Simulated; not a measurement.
# SnUNi2, a composed functional: a self-consistent calculation at fixed positions

Program: an electronic-structure code (development build), plane waves with its own PAW datasets. The cell matches entry 1539137 of the Crystallography Open Database, at 1.045 times its volume per atom.

## Input

Lengths are in Å, energies in eV and positions fractional. Keys for the starting density, mixing and convergence are left out.

```yaml
crystal:
  lattice:
    - [0.0, 3.2906001, 3.2906001]
    - [3.2906001, 0.0, 3.2906001]
    - [3.2906001, 3.2906001, 0.0]
  atoms:
    - { symbol: Sn, position: [0.0, 0.0, 0.0] }
    - { symbol: U, position: [0.5, 0.5, 0.5] }
    - { symbol: Ni, position: [0.25, 0.25, 0.25] }
    - { symbol: Ni, position: [0.75, 0.75, 0.75] }
kpoints:
  mp_grid: { grid: [3, 3, 3], shift: [0, 0, 0] }
magnetization:
  spin_polarized: false
scf:
  occupations: { method: fermi_dirac, width: 0.0176 }
hamiltonian:
  pseudopotentials: { kind: paw }
  xc: { preset: r2scan0, exx: 0.077 }
basis:
  ecutwfc: 500
```

## Result

The hybrid ran on the mesh above. Its free energy and density were then corrected to a 5×5×5 mesh, by adding the change that an r2SCAN run showed between the two meshes.

- Free energy: -31824.8127 eV per cell, -7956.2032 eV per atom (its zero depends on the PAW datasets)
- Valence electrons: 64
- Spin: not polarised

Electrons near each atom are the smooth valence density's integral over a sphere (radii in Å: Sn 1.40, U 1.40, Ni 1.38). The spheres may overlap, only waves up to 11 Å⁻¹ are summed, and the values aren't ionic charges.

| Atom | Electrons |
|---|---|
| Sn 1 | 12.30 |
| U 2 | 10.78 |
| Ni 3 | 17.69 |
| Ni 4 | 17.69 |

Long-wave Fourier components of the smooth valence density, as the integral over the cell of the density times exp(-iG·r), in electrons:

| h k l | d, Å | Re | Im |
|---|---|---|---|
| 0 0 1 | 3.800 | 2.26 | 0.00 |
| 0 1 0 | 3.800 | 2.25 | 0.00 |
| 1 0 0 | 3.800 | 2.26 | 0.00 |
| 1 1 1 | 3.800 | 2.25 | 0.00 |
| 0 1 1 | 3.291 | -13.5 | 0.00 |
| 1 0 1 | 3.291 | -13.5 | 0.00 |
| 1 1 0 | 3.291 | -13.5 | 0.00 |
| 0 1 -1 | 2.327 | 32.9 | 0.00 |
| 1 0 -1 | 2.327 | 32.9 | 0.00 |
| 1 1 2 | 2.327 | 32.9 | 0.00 |
| 1 2 1 | 2.327 | 32.9 | 0.00 |
| 1 -1 0 | 2.327 | 32.9 | 0.00 |
| 2 1 1 | 2.327 | 32.9 | 0.00 |
| 0 1 2 | 1.984 | 3.28 | 0.00 |

This state isn't known to be the ground state. Spin polarisation was switched off, and a magnetic state may lie much lower.
